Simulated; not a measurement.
# S, PBE: a self-consistent calculation at fixed positions

Program: an electronic-structure code (development build), plane waves with its own PAW datasets. The system is an isolated atom, molecule or cluster in a periodic box.

## Input

Lengths are in Å, energies in eV and positions fractional. Keys for the starting density, mixing and convergence are left out.

```yaml
crystal:
  lattice:
    - [11.019364, 0.0, 0.0]
    - [0.0, 11.677002, 0.0]
    - [0.0, 0.0, 8.77568]
  atoms:
    - { symbol: S, position: [0.951284, 0.601416, 0.136668] }
kpoints:
  mp_grid: { grid: [1, 1, 1], shift: [0.0, 0.0, 0.0] }
magnetization:
  spin_polarized: false
scf:
  occupations: { method: fermi_dirac, width: 0.0151 }
  lower_state_search: "off"
hamiltonian:
  pseudopotentials: { kind: paw }
  xc: pbe
basis:
  ecutwfc: 420
```

## Result

- Free energy: -898.0263 eV per cell, -898.0263 eV per atom (its zero depends on the PAW datasets)
- Energy extrapolated to zero smearing: -897.9974 eV per cell
- Valence electrons: 6
- k-points at the start of the run: 1
- Spin: not polarised

Electrons near each atom are the smooth valence density's integral over a sphere (radii in Å: S 1.32). The spheres may overlap, only waves up to 11 Å⁻¹ are summed, and the values aren't ionic charges.

| Atom | Electrons |
|---|---|
| S 1 | 4.69 |

Long-wave Fourier components of the smooth valence density, as its integral over the cell times exp(-iG·r), in electrons:

| h k l | d, Å | Re | Im |
|---|---|---|---|
| 0 1 0 | 11.677 | -4.53 | 3.36 |
| 1 0 0 | 11.019 | 5.34 | 1.69 |
| 0 0 1 | 8.776 | 3.52 | -4.08 |
| 1 1 0 | 8.014 | -4.98 | 1.71 |
| 1 -1 0 | 8.014 | -3.10 | -4.27 |
| 0 1 1 | 7.015 | -0.38 | 5.06 |
| 0 1 -1 | 7.015 | -4.95 | -1.11 |
| 1 0 1 | 6.865 | 4.28 | -2.64 |
| 1 0 -1 | 6.865 | 1.99 | 4.62 |
| 1 1 1 | 5.918 | -1.76 | 4.40 |
| 1 1 -1 | 5.918 | -4.10 | -2.39 |
| 1 -1 1 | 5.918 | -4.73 | -0.40 |
| 1 -1 -1 | 5.918 | 1.09 | -4.61 |
| 0 2 0 | 5.838 | 1.38 | -4.51 |

This state isn't known to be the ground state.
